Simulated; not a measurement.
# Bi2Cd2I2Se4, Hartree-Fock: a self-consistent calculation at fixed positions

Program: an electronic-structure code (development build), plane waves with its own PAW datasets. The cell is strained, with displaced atoms. It was generated, and needn't be a real material.

## Input

Lengths are in Å, energies in eV and positions fractional. Keys for the starting density, mixing and convergence are left out.

```yaml
crystal:
  lattice:
    - [0.044508, 4.224048, -0.001297]
    - [6.814791, -2.039512, -0.010807]
    - [0.173818, 0.004815, -10.398398]
  atoms:
    - { symbol: Bi, position: [0.223665, 0.551989, 0.288355] }
    - { symbol: Bi, position: [0.698479, 0.425499, 0.696949] }
    - { symbol: Cd, position: [0.968763, 0.972132, 0.499722] }
    - { symbol: Cd, position: [0.968103, 0.985354, 0.973739] }
    - { symbol: I, position: [0.471241, 0.762462, 0.927624] }
    - { symbol: I, position: [0.700488, 0.319985, 0.07802] }
    - { symbol: Se, position: [0.966963, 0.841533, 0.221856] }
    - { symbol: Se, position: [0.048765, 0.142341, 0.76121] }
    - { symbol: Se, position: [0.375313, 0.722517, 0.553773] }
    - { symbol: Se, position: [0.614221, 0.286492, 0.46121] }
kpoints:
  mp_grid: { grid: [3, 2, 1], shift: [0, 0, 0] }
magnetization:
  spin_polarized: false
scf:
  occupations: { method: fermi_dirac, width: 0.0235 }
hamiltonian:
  pseudopotentials: { kind: paw }
  xc: hf
basis:
  ecutwfc: 420
```

## Result

The hybrid ran on the mesh above. Its free energy and density were then corrected to a 5×3×2 mesh, by adding the change that a PBE run showed between the two meshes.

- Free energy: -77536.4698 eV per cell, -7753.6470 eV per atom (its zero depends on the PAW datasets)
- Valence electrons: 168
- k-points at the start of the run: 4
- Spin: not polarised

Electrons near each atom are the smooth valence density's integral over a sphere (radii in Å: Bi 1.40, Cd 1.40, I 1.40, Se 1.40). The spheres may overlap, only waves up to 11 Å⁻¹ are summed, and the values aren't ionic charges.

| Atom | Electrons |
|---|---|
| Bi 1 | 12.40 |
| Bi 2 | 12.48 |
| Cd 3 | 18.42 |
| Cd 4 | 18.96 |
| I 5 | 15.38 |
| I 6 | 15.15 |
| Se 7 | 15.05 |
| Se 8 | 15.13 |
| Se 9 | 15.05 |
| Se 10 | 15.05 |

Long-wave Fourier components of the smooth valence density, as its integral over the cell times exp(-iG·r), in electrons:

| h k l | d, Å | Re | Im |
|---|---|---|---|
| 0 0 1 | 10.398 | -5.07 | 3.82 |
| 0 1 0 | 6.835 | 18.6 | 5.64 |
| 0 1 1 | 5.760 | 20.1 | 10.7 |
| 0 1 -1 | 5.664 | -1.75 | -6.04 |
| 0 0 2 | 5.199 | 26.9 | -1.87 |
| 0 1 2 | 4.175 | 19.4 | 15.2 |
| 0 1 -2 | 4.102 | 29.8 | -5.39 |
| 1 0 0 | 4.059 | 19.0 | 13.7 |
| 1 -1 0 | 4.011 | 19.0 | 1.73 |
| 1 0 1 | 3.789 | 6.24 | 1.87 |
| 1 0 -1 | 3.774 | 7.51 | 14.3 |
| 1 -1 -1 | 3.749 | 19.1 | -3.45 |
| 1 -1 1 | 3.736 | -8.51 | 14.5 |
| 0 0 3 | 3.466 | -8.67 | 9.34 |

This state isn't known to be the ground state.
